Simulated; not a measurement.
# Be, r2SCAN: a self-consistent calculation at fixed positions

Program: an electronic-structure code (development build), plane waves with its own PAW datasets. The cell is a known structure type with other elements put in, then strained and with its atoms displaced. It was generated, and needn't be a real material.

## Input

Lengths are in Å, energies in eV and positions fractional. Keys for the starting density, mixing and convergence are left out.

```yaml
crystal:
  lattice:
    - [-1.539736, 1.547694, 1.642649]
    - [1.517287, -1.510628, 1.583134]
    - [1.56039, 1.531283, -1.605583]
  atoms:
    - { symbol: Be, position: [0.932722, 0.909665, 0.915666] }
kpoints:
  mp_grid: { grid: [8, 8, 8], shift: [0.5, 0.0, 0.0] }
magnetization:
  spin_polarized: false
scf:
  occupations: { method: gaussian, width: 0.029 }
  lower_state_search: "off"
hamiltonian:
  pseudopotentials: { kind: paw }
  xc: r2scan
basis:
  ecutwfc: 500
```

## Result

- Free energy: -92.2543 eV per cell, -92.2543 eV per atom (its zero depends on the PAW datasets)
- Energy extrapolated to zero smearing: -92.2542 eV per cell
- Valence electrons: 2
- k-points at the start of the run: 256
- Spin: not polarised

Electrons near each atom are the smooth valence density's integral over a sphere (radii in Å: Be 1.31). The spheres may overlap, only waves up to 11 Å⁻¹ are summed, and the values aren't ionic charges.

| Atom | Electrons |
|---|---|
| Be 1 | 1.29 |

Long-wave Fourier components of the smooth valence density, as its integral over the cell times exp(-iG·r), in electrons:

| h k l | d, Å | Re | Im |
|---|---|---|---|
| 1 0 0 | 2.253 | 0.05 | 0.02 |
| 1 0 -1 | 2.243 | 0.05 | -0.01 |
| 0 1 0 | 2.210 | 0.02 | 0.01 |
| 0 1 -1 | 2.201 | 0.02 | 0.00 |
| 0 0 1 | 2.191 | 0.02 | 0.01 |
| 1 1 -1 | 1.612 | -0.04 | -0.02 |
| 1 -1 1 | 1.539 | -0.04 | -0.01 |
| 1 -1 -1 | 1.539 | -0.03 | 0.03 |
| 2 0 -1 | 1.309 | -0.02 | -0.01 |
| 1 1 0 | 1.303 | -0.01 | -0.02 |
| 1 1 -2 | 1.295 | -0.03 | 0.00 |
| 1 0 1 | 1.279 | -0.01 | -0.02 |
| 0 2 -1 | 1.276 | -0.02 | -0.02 |
| 2 -1 0 | 1.273 | -0.03 | -0.01 |

This state isn't known to be the ground state.
